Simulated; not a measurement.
# PdI2Rb2Br4, PBE: a self-consistent calculation at fixed positions

Program: an electronic-structure code (development build), plane waves with its own PAW datasets. The cell is a known structure type with other elements put in, then strained and with its atoms displaced. It was generated, and needn't be a real material.

## Input

Lengths are in Å, energies in eV and positions fractional. Keys for the starting density, mixing and convergence are left out.

```yaml
crystal:
  lattice:
    - [-4.476966, 4.318013, 4.704347]
    - [4.235059, -4.268764, 4.432282]
    - [4.483274, 4.275072, -4.658328]
  atoms:
    - { symbol: Pd, position: [0.974202, 0.006813, 0.983318] }
    - { symbol: I, position: [0.36752, 0.343876, 0.024488] }
    - { symbol: I, position: [0.66379, 0.691881, 0.026058] }
    - { symbol: Rb, position: [0.762369, 0.24516, 0.511726] }
    - { symbol: Rb, position: [0.247614, 0.767126, 0.483895] }
    - { symbol: Br, position: [0.199484, 0.202095, 0.394124] }
    - { symbol: Br, position: [0.20858, 0.789296, 0.002594] }
    - { symbol: Br, position: [0.791818, 0.807972, 0.608764] }
    - { symbol: Br, position: [0.774199, 0.196108, 0.971998] }
kpoints:
  mp_grid: { grid: [3, 3, 3], shift: [0.0, 0.5, 0.0] }
magnetization:
  spin_polarized: false
scf:
  occupations: { method: fermi_dirac }
  lower_state_search: "off"
hamiltonian:
  pseudopotentials: { kind: paw }
  xc: pbe
basis:
  ecutwfc: 420
```

## Result

- Free energy: -39673.9334 eV per cell, -4408.2148 eV per atom (its zero depends on the PAW datasets)
- Energy extrapolated to zero smearing: -39673.9297 eV per cell
- Valence electrons: 98
- k-points at the start of the run: 14
- Spin: not polarised

Electrons near each atom are the smooth valence density's integral over a sphere (radii in Å: Pd 1.40, I 1.40, Rb 1.40, Br 1.40). The spheres may overlap, only waves up to 11 Å⁻¹ are summed, and the values aren't ionic charges.

| Atom | Electrons |
|---|---|
| Pd 1 | 17.31 |
| I 2 | 14.98 |
| I 3 | 14.98 |
| Rb 4 | 7.42 |
| Rb 5 | 7.42 |
| Br 6 | 6.06 |
| Br 7 | 6.00 |
| Br 8 | 6.18 |
| Br 9 | 6.11 |

Long-wave Fourier components of the smooth valence density, as its integral over the cell times exp(-iG·r), in electrons:

| h k l | d, Å | Re | Im |
|---|---|---|---|
| 1 0 -1 | 6.473 | 6.67 | -0.14 |
| 1 0 0 | 6.290 | 4.54 | 4.45 |
| 0 1 -1 | 6.223 | 6.00 | -2.96 |
| 0 1 0 | 6.142 | 10.5 | 0.85 |
| 0 0 1 | 6.122 | 33.3 | -2.20 |
| 1 -1 0 | 6.111 | 32.0 | 4.14 |
| 1 1 -1 | 4.563 | 10.1 | 2.08 |
| 1 -1 -1 | 4.355 | 36.3 | 5.78 |
| 1 -1 1 | 4.296 | 34.1 | -0.22 |
| 2 0 -1 | 3.737 | 17.7 | 2.68 |
| 1 1 -2 | 3.711 | 15.1 | -3.83 |
| 2 -1 -1 | 3.640 | -5.74 | 2.58 |
| 1 0 -2 | 3.632 | -5.74 | -4.24 |
| 1 1 0 | 3.609 | 14.4 | 3.77 |

This state isn't known to be the ground state.
